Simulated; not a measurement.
# Zr3Sn6, HSE06: a self-consistent calculation at fixed positions

Program: an electronic-structure code (development build), plane waves with its own PAW datasets. The cell is a known structure type with other elements put in, at an estimated volume. It was generated, and needn't be a real material.

## Input

Lengths are in Å, energies in eV and positions fractional. Keys for the starting density, mixing and convergence are left out.

```yaml
crystal:
  lattice:
    - [2.733607, 4.734743, 0.0]
    - [-2.733607, 4.734743, 0.0]
    - [0.0, 0.0, 7.465399]
  atoms:
    - { symbol: Zr, position: [0.5, 0.5, 0.5] }
    - { symbol: Zr, position: [0.5, 0.0, 0.83333] }
    - { symbol: Zr, position: [0.0, 0.5, 0.16667] }
    - { symbol: Sn, position: [0.16667, 0.16667, 0.5] }
    - { symbol: Sn, position: [0.83333, 0.33334, 0.83333] }
    - { symbol: Sn, position: [0.66666, 0.16667, 0.16667] }
    - { symbol: Sn, position: [0.83333, 0.83333, 0.5] }
    - { symbol: Sn, position: [0.16667, 0.66666, 0.83333] }
    - { symbol: Sn, position: [0.33334, 0.83333, 0.16667] }
kpoints:
  mp_grid: { grid: [2, 2, 2], shift: [0, 0, 0] }
magnetization:
  spin_polarized: false
scf:
  occupations: { method: gaussian, width: 0.1279 }
hamiltonian:
  pseudopotentials: { kind: paw }
  xc: hse06
basis:
  ecutwfc: 420
```

## Result

The hybrid ran on the mesh above. Its free energy and density were then corrected to a 4×4×3 mesh, by adding the change that a PBE run showed between the two meshes.

- Free energy: -48732.5128 eV per cell, -5414.7236 eV per atom (its zero depends on the PAW datasets)
- Valence electrons: 120
- k-points at the start of the run: 4
- Spin: not polarised

Electrons near each atom are the smooth valence density's integral over a sphere (radii in Å: Zr 1.40, Sn 1.40). The spheres may overlap, only waves up to 11 Å⁻¹ are summed, and the values aren't ionic charges.

| Atom | Electrons |
|---|---|
| Zr 1 | 10.01 |
| Zr 2 | 10.01 |
| Zr 3 | 10.01 |
| Sn 4 | 12.41 |
| Sn 5 | 12.41 |
| Sn 6 | 12.41 |
| Sn 7 | 12.41 |
| Sn 8 | 12.41 |
| Sn 9 | 12.41 |

Long-wave Fourier components of the smooth valence density, as its integral over the cell times exp(-iG·r), in electrons:

| h k l | d, Å | Re | Im |
|---|---|---|---|
| 1 1 0 | 4.735 | 2.19 | 0.00 |
| 0 1 0 | 4.735 | 2.19 | 0.00 |
| 1 0 0 | 4.735 | 2.19 | 0.00 |
| 1 1 1 | 3.998 | 4.47 | 0.00 |
| 1 1 -1 | 3.998 | 4.47 | 0.00 |
| 0 1 1 | 3.998 | -2.23 | -3.87 |
| 0 1 -1 | 3.998 | -2.23 | 3.87 |
| 1 0 1 | 3.998 | -2.23 | 3.87 |
| 1 0 -1 | 3.998 | -2.23 | -3.87 |
| 1 1 2 | 2.931 | -4.68 | 0.00 |
| 1 1 -2 | 2.931 | -4.68 | 0.00 |
| 0 1 2 | 2.931 | 2.34 | -4.06 |
| 0 1 -2 | 2.931 | 2.34 | 4.06 |
| 1 0 2 | 2.931 | 2.34 | 4.06 |

This state isn't known to be the ground state.
